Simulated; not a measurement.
# O2, a composed functional: a self-consistent calculation at fixed positions

Program: an electronic-structure code (development build), plane waves with its own PAW datasets. The system is an isolated atom, molecule or cluster in a periodic box.

## Input

Lengths are in Å, energies in eV and positions fractional. Keys for the starting density, mixing and convergence are left out.

```yaml
crystal:
  lattice:
    - [11.002586, 0.0, 0.0]
    - [0.0, 10.940391, 0.0]
    - [0.0, 0.0, 9.713673]
  atoms:
    - { symbol: O, position: [0.444349, 0.067637, 0.6196] }
    - { symbol: O, position: [0.345175, 0.101207, 0.561801] }
kpoints:
  mp_grid: { grid: [1, 1, 1], shift: [0.0, 0.0, 0.0] }
magnetization:
  spin_polarized: false
scf:
  occupations: { method: fermi_dirac }
  lower_state_search: "off"
hamiltonian:
  pseudopotentials: { kind: paw }
  xc: { exchange: r2scan, correlation: pbe }
basis:
  ecutwfc: 500
```

## Result

- Free energy: -1130.1964 eV per cell, -565.0982 eV per atom (its zero depends on the PAW datasets)
- Energy extrapolated to zero smearing: -1130.0577 eV per cell
- Valence electrons: 12
- k-points at the start of the run: 1
- Spin: not polarised

Electrons near each atom are the smooth valence density's integral over a sphere (radii in Å: O 0.95). The spheres may overlap, only waves up to 11 Å⁻¹ are summed, and the values aren't ionic charges.

| Atom | Electrons |
|---|---|
| O 1 | 5.70 |
| O 2 | 5.70 |

Long-wave Fourier components of the smooth valence density, as its integral over the cell times exp(-iG·r), in electrons:

| h k l | d, Å | Re | Im |
|---|---|---|---|
| 1 0 0 | 11.003 | -8.76 | -6.82 |
| 0 1 0 | 10.940 | 10.0 | -5.87 |
| 0 0 1 | 9.714 | -9.59 | 6.14 |
| 1 1 0 | 7.758 | -11.0 | -1.45 |
| 1 -1 0 | 7.758 | -3.83 | -9.63 |
| 1 0 1 | 7.282 | 9.86 | 0.90 |
| 1 0 -1 | 7.282 | 3.72 | 10.5 |
| 0 1 1 | 7.264 | -5.09 | 10.0 |
| 0 1 -1 | 7.264 | -10.8 | -0.43 |
| 1 1 1 | 6.062 | 9.17 | -4.31 |
| 1 1 -1 | 6.062 | 8.37 | 7.06 |
| 1 -1 1 | 6.062 | 7.34 | 5.26 |
| 1 -1 -1 | 6.062 | -2.02 | 10.5 |
| 2 0 0 | 5.501 | 2.14 | 8.43 |

This state isn't known to be the ground state.
